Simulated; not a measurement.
# Li2S2Rb2, r2SCAN: a self-consistent calculation at fixed positions

Program: an electronic-structure code (development build), plane waves with its own PAW datasets. The cell is strained, with displaced atoms. It was generated, and needn't be a real material.

## Input

Lengths are in Å, energies in eV and positions fractional. Keys for the starting density, mixing and convergence are left out.

```yaml
crystal:
  lattice:
    - [4.51185, 0.056169, -0.055565]
    - [0.056169, 4.551248, 0.012195]
    - [-0.091122, 0.019998, 7.416003]
  atoms:
    - { symbol: Li, position: [0.039532, 0.000332, 0.002436] }
    - { symbol: Li, position: [0.418076, 0.453275, 0.005616] }
    - { symbol: S, position: [0.967335, 0.560254, 0.186832] }
    - { symbol: S, position: [0.463603, 0.988039, 0.806221] }
    - { symbol: Rb, position: [0.011085, 0.47575, 0.655319] }
    - { symbol: Rb, position: [0.542908, 0.015111, 0.341382] }
kpoints:
  mp_grid: { grid: [4, 4, 3], shift: [0.5, 0.5, 0.0] }
magnetization:
  spin_polarized: false
scf:
  occupations: { method: gaussian, width: 0.2237 }
  lower_state_search: "off"
hamiltonian:
  pseudopotentials: { kind: paw }
  xc: r2scan
basis:
  ecutwfc: 500
```

## Result

- Free energy: -8785.6520 eV per cell, -1464.2753 eV per atom (its zero depends on the PAW datasets)
- Energy extrapolated to zero smearing: -8785.6520 eV per cell
- Valence electrons: 36
- k-points at the start of the run: 24
- Spin: not polarised

Electrons near each atom are the smooth valence density's integral over a sphere (radii in Å: Li 1.40, S 1.32, Rb 1.40). The spheres may overlap, only waves up to 11 Å⁻¹ are summed, and the values aren't ionic charges.

| Atom | Electrons |
|---|---|
| Li 1 | 2.68 |
| Li 2 | 2.60 |
| S 3 | 5.31 |
| S 4 | 5.30 |
| Rb 5 | 7.48 |
| Rb 6 | 7.49 |

Long-wave Fourier components of the smooth valence density, as the integral over the cell of the density times exp(-iG·r), in electrons:

| h k l | d, Å | Re | Im |
|---|---|---|---|
| 0 0 1 | 7.414 | 0.90 | -0.11 |
| 0 1 0 | 4.550 | 0.44 | -0.15 |
| 1 0 0 | 4.510 | 0.46 | -0.58 |
| 1 0 -1 | 3.896 | -2.89 | -3.95 |
| 0 1 1 | 3.888 | 1.42 | -1.13 |
| 0 1 -1 | 3.868 | -1.18 | 2.77 |
| 1 0 1 | 3.811 | 3.17 | -0.24 |
| 0 0 2 | 3.707 | -5.53 | -0.52 |
| 1 1 0 | 3.244 | -11.7 | 1.77 |
| 1 -1 0 | 3.164 | -10.5 | -0.44 |
| 1 1 -1 | 2.987 | 2.87 | 0.36 |
| 1 1 1 | 2.957 | 8.31 | -0.04 |
| 1 -1 -1 | 2.933 | 7.30 | -1.21 |
| 1 0 -2 | 2.899 | 0.97 | 8.91 |

This state isn't known to be the ground state.
